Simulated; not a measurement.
# SPd, PBE with spin-orbit coupling: a self-consistent calculation at fixed positions

Program: an electronic-structure code (development build), plane waves with its own PAW datasets. The cell is a known structure type with other elements put in, at an estimated volume. It was generated, and needn't be a real material.

## Input

Lengths are in Å, energies in eV and positions fractional. Keys for the starting density, mixing and convergence are left out.

```yaml
crystal:
  lattice:
    - [0.0, 2.476358, 2.476358]
    - [2.476358, 0.0, 2.476358]
    - [2.476358, 2.476358, 0.0]
  atoms:
    - { symbol: S, position: [0.0, 0.0, 0.0] }
    - { symbol: Pd, position: [0.5, 0.5, 0.5], spin: 1, spin_axis: [0.70711, 0.70711, 0.0] }
kpoints:
  mp_grid: { grid: [6, 6, 6], shift: [0.0, 0.0, 0.0] }
magnetization:
  noncollinear: true
  spin_orbit: true
scf:
  occupations: { method: fermi_dirac }
hamiltonian:
  pseudopotentials: { kind: paw_fr }
  xc: pbe
basis:
  ecutwfc: 420
```

## Result

- Free energy: -7877.2541 eV per cell, -3938.6271 eV per atom (its zero depends on the PAW datasets)
- Energy extrapolated to zero smearing: -7877.2309 eV per cell
- Valence electrons: 24
- k-points at the start of the run: 46
- Spin: spinor wavefunctions, with every site's spin moment under 0.01 μB

Electrons near each atom are the smooth valence density's integral over a sphere (radii in Å: S 1.32, Pd 1.40). The spheres may overlap, only waves up to 11 Å⁻¹ are summed, and the values aren't ionic charges.

| Atom | Electrons |
|---|---|
| S 1 | 5.49 |
| Pd 2 | 17.40 |

Long-wave Fourier components of the smooth valence density, as its integral over the cell times exp(-iG·r), in electrons:

| h k l | d, Å | Re | Im |
|---|---|---|---|
| 0 1 0 | 2.860 | -8.81 | 0.00 |
| 1 0 0 | 2.860 | -8.81 | 0.00 |
| 0 0 1 | 2.860 | -8.81 | 0.00 |
| 1 1 1 | 2.860 | -8.81 | 0.00 |
| 0 1 1 | 2.476 | 11.4 | 0.00 |
| 1 0 1 | 2.476 | 11.4 | 0.00 |
| 1 1 0 | 2.476 | 11.4 | 0.00 |
| 1 -1 0 | 1.751 | 6.27 | 0.00 |
| 1 2 1 | 1.751 | 6.27 | 0.00 |
| 2 1 1 | 1.751 | 6.27 | 0.00 |
| 0 1 -1 | 1.751 | 6.27 | 0.00 |
| 1 0 -1 | 1.751 | 6.27 | 0.00 |
| 1 1 2 | 1.751 | 6.27 | 0.00 |
| 0 2 1 | 1.493 | -4.20 | 0.00 |

This state isn't known to be the ground state.
